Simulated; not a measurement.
# BSn2Ni6, PBEsol: a self-consistent calculation at fixed positions

Program: an electronic-structure code (development build), plane waves with its own PAW datasets. The cell is a known structure type with other elements put in, at an estimated volume. It was generated, and needn't be a real material.

## Input

Lengths are in Å, energies in eV and positions fractional. Keys for the starting density, mixing and convergence are left out.

```yaml
crystal:
  lattice:
    - [6.499637, 0.0, 0.0]
    - [-3.249819, 5.628856, 0.0]
    - [0.0, 0.0, 3.082137]
  atoms:
    - { symbol: B, position: [0.0, 0.0, 0.5] }
    - { symbol: Sn, position: [0.3333, 0.6667, 0.0] }
    - { symbol: Sn, position: [0.6667, 0.3333, 0.0] }
    - { symbol: Ni, position: [0.608, 0.0, 0.5] }
    - { symbol: Ni, position: [0.392, 0.392, 0.5] }
    - { symbol: Ni, position: [0.0, 0.608, 0.5] }
    - { symbol: Ni, position: [0.247, 0.0, 0.0] }
    - { symbol: Ni, position: [0.753, 0.753, 0.0] }
    - { symbol: Ni, position: [0.0, 0.247, 0.0] }
kpoints:
  mp_grid: { grid: [3, 3, 6], shift: [0.0, 0.0, 0.5] }
magnetization:
  spin_polarized: false
scf:
  occupations: { method: fermi_dirac, width: 0.0182 }
  lower_state_search: "off"
hamiltonian:
  pseudopotentials: { kind: paw }
  xc: pbesol
basis:
  ecutwfc: 420
```

## Result

- Free energy: -46882.6397 eV per cell, -5209.1822 eV per atom (its zero depends on the PAW datasets)
- Energy extrapolated to zero smearing: -46882.6373 eV per cell
- Valence electrons: 139
- k-points at the start of the run: 12
- Spin: not polarised

Electrons near each atom are the smooth valence density's integral over a sphere (radii in Å: B 1.15, Sn 1.40, Ni 1.38). The spheres may overlap, only waves up to 11 Å⁻¹ are summed, and the values aren't ionic charges.

| Atom | Electrons |
|---|---|
| B 1 | 2.64 |
| Sn 2 | 12.80 |
| Sn 3 | 12.80 |
| Ni 4 | 17.83 |
| Ni 5 | 17.83 |
| Ni 6 | 17.83 |
| Ni 7 | 17.83 |
| Ni 8 | 17.83 |
| Ni 9 | 17.83 |

Long-wave Fourier components of the smooth valence density, as its integral over the cell times exp(-iG·r), in electrons:

| h k l | d, Å | Re | Im |
|---|---|---|---|
| 0 1 0 | 5.629 | -1.38 | 0.00 |
| 1 0 0 | 5.629 | -1.38 | 0.00 |
| 1 -1 0 | 5.629 | -1.39 | 0.00 |
| 1 1 0 | 3.250 | -13.8 | 3.82 |
| 1 -2 0 | 3.250 | -13.8 | 3.82 |
| 2 -1 0 | 3.250 | -13.8 | -3.82 |
| 0 0 1 | 3.082 | 15.3 | 0.00 |
| 0 2 0 | 2.814 | -0.88 | 0.00 |
| 2 0 0 | 2.814 | -0.88 | 0.00 |
| 2 -2 0 | 2.814 | -0.87 | 0.00 |
| 0 1 1 | 2.703 | 12.1 | 0.00 |
| 0 1 -1 | 2.703 | 12.1 | 0.00 |
| 1 0 1 | 2.703 | 12.1 | 0.00 |
| 1 0 -1 | 2.703 | 12.1 | 0.00 |

This state isn't known to be the ground state.
